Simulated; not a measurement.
# Ge6CuCe2, r2SCAN: a self-consistent calculation at fixed positions

Program: an electronic-structure code (development build), plane waves with its own PAW datasets. The cell matches entry 1540302 of the Crystallography Open Database, at 0.994 times its volume per atom.

## Input

Lengths are in Å, energies in eV and positions fractional. Keys for the starting density, mixing and convergence are left out.

```yaml
crystal:
  lattice:
    - [-4.06731274, 0.0, 0.0]
    - [0.0, -2.10331444, 10.74849964]
    - [0.0, 2.10331444, 10.74849964]
  atoms:
    - { symbol: Ge, position: [0.5, 0.126, 0.126], spin: 0.0 }
    - { symbol: Ge, position: [0.5, 0.554, 0.554], spin: 0.0 }
    - { symbol: Cu, position: [0.5, 0.233, 0.233], spin: 1.0 }
    - { symbol: Ge, position: [0.0, 0.28, 0.28], spin: 0.0 }
    - { symbol: Ge, position: [0.5, 0.897, 0.897], spin: 0.0 }
    - { symbol: Ce, position: [0.0, 0.0, 0.0], spin: -1.0 }
    - { symbol: Ge, position: [0.0, 0.392, 0.392], spin: 0.0 }
    - { symbol: Ce, position: [0.0, 0.667, 0.667], spin: 1.0 }
    - { symbol: Ge, position: [0.5, 0.782, 0.782], spin: 0.0 }
kpoints:
  mp_grid: { grid: [5, 4, 4], shift: [0.5, 0.0, 0.0] }
magnetization:
  spin_polarized: true
scf:
  occupations: { method: fermi_dirac }
hamiltonian:
  pseudopotentials: { kind: paw }
  xc: r2scan
basis:
  ecutwfc: 500
```

## Result

- Free energy: -45631.9004 eV per cell, -5070.2112 eV per atom (its zero depends on the PAW datasets)
- Energy extrapolated to zero smearing: -45631.8163 eV per cell
- Valence electrons: 127
- k-points at the start of the run: 42 (the crystal's symmetry wasn't imposed)
- Spin: collinear
- Total spin moment of the cell: about 0.0 μB

Electrons near each atom are the smooth valence density's integral over a sphere (radii in Å: Ge 1.40, Cu 1.40, Ce 1.40). The spheres may overlap, only waves up to 11 Å⁻¹ are summed, and the values aren't ionic charges. The spin moments are the program's own, from other spheres that don't overlap.

| Atom | Electrons | Spin moment, μB |
|---|---|---|
| Ge 1 | 13.17 | 0.00 |
| Ge 2 | 13.02 | 0.01 |
| Cu 3 | 19.19 | 0.01 |
| Ge 4 | 13.17 | 0.00 |
| Ge 5 | 12.87 | 0.00 |
| Ce 6 | 9.35 | -0.86 |
| Ge 7 | 12.84 | 0.01 |
| Ce 8 | 9.44 | 0.83 |
| Ge 9 | 13.05 | 0.00 |

Long-wave Fourier components of the smooth valence density, as its integral over the cell times exp(-iG·r), in electrons:

| h k l | d, Å | Re | Im |
|---|---|---|---|
| 0 1 1 | 10.748 | -20.7 | 1.02 |
| 0 2 2 | 5.374 | 6.31 | -2.61 |
| 0 0 1 | 4.128 | 2.84 | -14.8 |
| 0 1 0 | 4.128 | 2.84 | -14.8 |
| 1 0 0 | 4.067 | -25.0 | 0.00 |
| 1 1 1 | 3.804 | 9.60 | 15.6 |
| 1 -1 -1 | 3.804 | 9.60 | -15.6 |
| 0 1 2 | 3.628 | -5.79 | 17.2 |
| 0 2 1 | 3.628 | -5.79 | 17.2 |
| 0 3 3 | 3.583 | -27.6 | -4.41 |
| 1 2 2 | 3.243 | -3.46 | 7.05 |
| 1 -2 -2 | 3.243 | -3.45 | -7.05 |
| 0 2 3 | 3.007 | 4.23 | 1.34 |
| 0 3 2 | 3.007 | 4.23 | 1.34 |

This state isn't known to be the ground state. An open f shell has many self-consistent states, and a run often ends in a higher one.
